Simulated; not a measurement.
# Sb12Ir4, PBE: a self-consistent calculation at fixed positions

Program: an electronic-structure code (development build), plane waves with its own PAW datasets. The cell is a slab in vacuum. It was generated, and needn't be a real material.

## Input

Lengths are in Å, energies in eV and positions fractional. Keys for the starting density, mixing and convergence are left out.

```yaml
crystal:
  lattice:
    - [7.783371, 0.0, 0.0]
    - [2.711154, 19.613643, 0.0]
    - [0.0, 0.0, 11.298493]
  atoms:
    - { symbol: Sb, position: [0.060161, 0.183413, 0.075147] }
    - { symbol: Sb, position: [0.070548, 0.521953, 0.108358] }
    - { symbol: Sb, position: [0.823468, 0.618269, 0.006827] }
    - { symbol: Sb, position: [0.815249, 0.296562, 0.025481] }
    - { symbol: Sb, position: [0.316062, 0.808233, 0.20579] }
    - { symbol: Sb, position: [0.768712, 0.0804, 0.058678] }
    - { symbol: Sb, position: [0.353346, 0.631065, 0.127895] }
    - { symbol: Sb, position: [0.106102, 0.758109, 0.046924] }
    - { symbol: Sb, position: [0.246222, 0.353324, 0.07604] }
    - { symbol: Sb, position: [0.654253, 0.795447, 0.018549] }
    - { symbol: Sb, position: [0.626875, 0.458672, 0.041908] }
    - { symbol: Sb, position: [0.236276, 0.997946, 0.095836] }
    - { symbol: Ir, position: [0.357518, 0.215055, 0.180262] }
    - { symbol: Ir, position: [0.935384, 0.396883, 0.055289] }
    - { symbol: Ir, position: [0.831457, 0.718398, 0.153411] }
    - { symbol: Ir, position: [0.475762, 0.891638, 0.062233] }
kpoints:
  mp_grid: { grid: [3, 1, 1], shift: [0.0, 0.5, 0.0] }
magnetization:
  spin_polarized: false
scf:
  occupations: { method: fermi_dirac }
  lower_state_search: "off"
hamiltonian:
  pseudopotentials: { kind: paw }
  xc: pbe
basis:
  ecutwfc: 420
```

## Result

- Free energy: -125535.2529 eV per cell, -7845.9533 eV per atom (its zero depends on the PAW datasets)
- Energy extrapolated to zero smearing: -125534.9494 eV per cell
- Valence electrons: 248
- k-points at the start of the run: 2
- Spin: not polarised

Electrons near each atom are the smooth valence density's integral over a sphere (radii in Å: Sb 1.40, Ir 1.40). The spheres may overlap, only waves up to 11 Å⁻¹ are summed, and the values aren't ionic charges.

| Atom | Electrons |
|---|---|
| Sb 1 | 12.93 |
| Sb 2 | 12.96 |
| Sb 3 | 13.01 |
| Sb 4 | 13.20 |
| Sb 5 | 12.99 |
| Sb 6 | 12.75 |
| Sb 7 | 12.82 |
| Sb 8 | 13.06 |
| Sb 9 | 12.98 |
| Sb 10 | 13.43 |
| Sb 11 | 12.94 |
| Sb 12 | 12.87 |
| Ir 13 | 15.48 |
| Ir 14 | 16.14 |
| Ir 15 | 15.91 |
| Ir 16 | 16.01 |

Long-wave Fourier components of the smooth valence density, as the integral over the cell of the density times exp(-iG·r), in electrons:

| h k l | d, Å | Re | Im |
|---|---|---|---|
| 0 1 0 | 19.614 | -19.1 | 15.9 |
| 0 0 1 | 11.299 | 192 | -112 |
| 0 2 0 | 9.807 | -35.5 | 11.1 |
| 0 1 1 | 9.790 | -8.97 | 9.58 |
| 0 1 -1 | 9.790 | -29.3 | 4.13 |
| 1 0 0 | 7.710 | 16.1 | -5.44 |
| 1 1 0 | 7.535 | -31.0 | -36.9 |
| 0 2 1 | 7.406 | -19.0 | 36.7 |
| 0 2 -1 | 7.406 | -14.6 | -10.1 |
| 1 -1 0 | 6.863 | -21.7 | 0.68 |
| 0 3 0 | 6.538 | -5.13 | -18.9 |
| 1 2 0 | 6.510 | 4.57 | -16.5 |
| 1 0 1 | 6.369 | -8.44 | 11.0 |
| 1 0 -1 | 6.369 | 47.8 | 12.9 |

This state isn't known to be the ground state.
